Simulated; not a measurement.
# Co2Sb2S2Li2O2Cu, r2SCAN +U: a self-consistent calculation at fixed positions

Program: an electronic-structure code (development build), plane waves with its own PAW datasets. The cell is a stack of two films. It was generated, and needn't be a real material.

## Input

Lengths are in Å, energies in eV and positions fractional. Keys for the starting density, mixing and convergence are left out.

```yaml
crystal:
  lattice:
    - [5.553597, 0.001315, -0.001287]
    - [0.390496, 3.186895, -0.001659]
    - [-0.002187, -0.004646, 9.444207]
  atoms:
    - { symbol: Co, position: [0.089229, 0.587354, 0.487279], spin: 1.9 }
    - { symbol: Co, position: [0.566408, 0.103758, 0.151643], spin: 1.9 }
    - { symbol: Sb, position: [0.437772, 0.634435, 0.33889], spin: 1.9 }
    - { symbol: Sb, position: [0.91154, 0.075185, 0.282216], spin: 1.9 }
    - { symbol: S, position: [0.701695, 0.614106, 0.618089], spin: 1.9 }
    - { symbol: S, position: [0.236673, 0.083797, 0.040831], spin: 1.9 }
    - { symbol: Li, position: [0.996504, 0.552227, 0.716525], spin: 1.9 }
    - { symbol: Li, position: [0.023142, 0.985998, 0.908569], spin: 1.9 }
    - { symbol: O, position: [0.242242, 0.410987, 0.846625], spin: 1.9 }
    - { symbol: O, position: [0.728485, 0.165448, 0.752903], spin: 1.9 }
    - { symbol: Cu, position: [0.527363, 0.744116, 0.827356], spin: 1.9 }
kpoints:
  mp_grid: { grid: [3, 6, 2], shift: [0.0, 0.0, 0.0] }
magnetization:
  spin_polarized: true
scf:
  occupations: { method: fermi_dirac }
  lower_state_search: "off"
hamiltonian:
  pseudopotentials: { kind: paw }
  xc: r2scan
  hubbard:
    projectors: all-electron-ortho-atomic
    sites: [{ species: Co, l: d, u_eff: 3.58 }]
basis:
  ecutwfc: 500
```

## Result

- Free energy: -33240.9504 eV per cell, -3021.9046 eV per atom (its zero depends on the PAW datasets)
- Valence electrons: 113
- Spin: collinear
- Total spin moment of the cell: about 3.5 μB

Electrons near each atom are the smooth valence density's integral over a sphere (radii in Å: Co 1.39, Sb 1.40, S 1.32, Li 1.40, O 0.95, Cu 1.40). The spheres may overlap, only waves up to 11 Å⁻¹ are summed, and the values aren't ionic charges. The spin moments are the program's own, from other spheres that don't overlap.

| Atom | Electrons | Spin moment, μB |
|---|---|---|
| Co 1 | 16.50 | 1.76 |
| Co 2 | 17.09 | 1.55 |
| Sb 3 | 13.30 | -0.04 |
| Sb 4 | 13.29 | -0.02 |
| S 5 | 5.52 | -0.02 |
| S 6 | 5.50 | 0.03 |
| Li 7 | 4.20 | 0.00 |
| Li 8 | 3.90 | 0.00 |
| O 9 | 5.62 | 0.03 |
| O 10 | 5.65 | -0.03 |
| Cu 11 | 18.75 | -0.02 |

Long-wave Fourier components of the smooth valence density, as its integral over the cell times exp(-iG·r), in electrons:

| h k l | d, Å | Re | Im |
|---|---|---|---|
| 0 0 1 | 9.444 | -2.02 | -6.88 |
| 1 0 0 | 5.512 | -15.6 | 2.15 |
| 1 0 -1 | 4.761 | -21.0 | 6.39 |
| 1 0 1 | 4.760 | -22.1 | 0.22 |
| 0 0 2 | 4.722 | -19.9 | 17.5 |
| 1 0 -2 | 3.587 | 8.22 | -17.7 |
| 1 0 2 | 3.586 | 32.0 | -21.6 |
| 0 1 0 | 3.187 | -0.41 | 11.3 |
| 0 0 3 | 3.148 | -25.6 | -4.68 |
| 0 1 -1 | 3.020 | 34.7 | 3.23 |
| 0 1 1 | 3.019 | 8.00 | -25.0 |
| 1 1 0 | 2.917 | 1.87 | 6.97 |
| 1 1 -1 | 2.788 | -18.6 | 2.72 |
| 1 1 1 | 2.786 | 10.4 | -18.8 |

This state isn't known to be the ground state.
